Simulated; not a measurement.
# ReCaSr2O6, PBE: a self-consistent calculation at fixed positions

Program: an electronic-structure code (development build), plane waves with its own PAW datasets. The cell is a known structure type with other elements put in, at an estimated volume. It was generated, and needn't be a real material.

## Input

Lengths are in Å, energies in eV and positions fractional. Keys for the starting density, mixing and convergence are left out.

```yaml
crystal:
  lattice:
    - [0.0, 4.19557374, 4.19557374]
    - [4.19557374, 0.0, 4.19557374]
    - [4.19557374, 4.19557374, 0.0]
  atoms:
    - { symbol: Re, position: [0.0, 0.0, 0.0], spin: 1.0 }
    - { symbol: Ca, position: [0.5, 0.5, 0.5] }
    - { symbol: Sr, position: [0.25, 0.25, 0.25] }
    - { symbol: Sr, position: [0.75, 0.75, 0.75] }
    - { symbol: O, position: [0.771714924, 0.228285076, 0.228285076] }
    - { symbol: O, position: [0.228285076, 0.771714924, 0.771714924] }
    - { symbol: O, position: [0.228285076, 0.771714924, 0.228285076] }
    - { symbol: O, position: [0.771714924, 0.228285076, 0.771714924] }
    - { symbol: O, position: [0.228285076, 0.228285076, 0.771714924] }
    - { symbol: O, position: [0.771714924, 0.771714924, 0.228285076] }
kpoints:
  mp_grid: { grid: [4, 4, 4], shift: [0.0, 0.0, 0.0] }
magnetization:
  spin_polarized: true
scf:
  occupations: { method: fermi_dirac, width: 0.0412 }
hamiltonian:
  pseudopotentials: { kind: paw }
  xc: pbe
basis:
  ecutwfc: 420
```

## Result

- Free energy: -23187.8053 eV per cell, -2318.7805 eV per atom (its zero depends on the PAW datasets)
- Energy extrapolated to zero smearing: -23187.7951 eV per cell
- Valence electrons: 81
- k-points at the start of the run: 8
- Spin: collinear
- Total spin moment of the cell: about 0.7 μB

Electrons near each atom are the smooth valence density's integral over a sphere (radii in Å: Re 1.40, Ca 1.40, Sr 1.40, O 0.95). The spheres may overlap, only waves up to 11 Å⁻¹ are summed, and the values aren't ionic charges. The spin moments are the program's own, from other spheres that don't overlap.

| Atom | Electrons | Spin moment, μB |
|---|---|---|
| Re 1 | 14.73 | 0.29 |
| Ca 2 | 8.81 | 0.01 |
| Sr 3 | 7.93 | 0.01 |
| Sr 4 | 7.93 | 0.01 |
| O 5 | 5.71 | 0.01 |
| O 6 | 5.71 | 0.01 |
| O 7 | 5.71 | 0.01 |
| O 8 | 5.71 | 0.01 |
| O 9 | 5.71 | 0.01 |
| O 10 | 5.71 | 0.01 |

Long-wave Fourier components of the smooth valence density, as its integral over the cell times exp(-iG·r), in electrons:

| h k l | d, Å | Re | Im |
|---|---|---|---|
| 0 0 1 | 4.845 | 8.12 | 0.00 |
| 0 1 0 | 4.845 | 8.12 | 0.00 |
| 1 0 0 | 4.845 | 8.12 | 0.00 |
| 1 1 1 | 4.845 | 8.12 | 0.00 |
| 0 1 1 | 4.196 | 16.0 | 0.00 |
| 1 0 1 | 4.196 | 16.0 | 0.00 |
| 1 1 0 | 4.196 | 16.0 | 0.00 |
| 0 1 -1 | 2.967 | 14.3 | 0.00 |
| 1 0 -1 | 2.967 | 14.3 | 0.00 |
| 1 1 2 | 2.967 | 14.3 | 0.00 |
| 1 -1 0 | 2.967 | 14.3 | 0.00 |
| 1 2 1 | 2.967 | 14.3 | 0.00 |
| 2 1 1 | 2.967 | 14.3 | 0.00 |
| 0 1 2 | 2.530 | 0.69 | 0.00 |

This state isn't known to be the ground state.
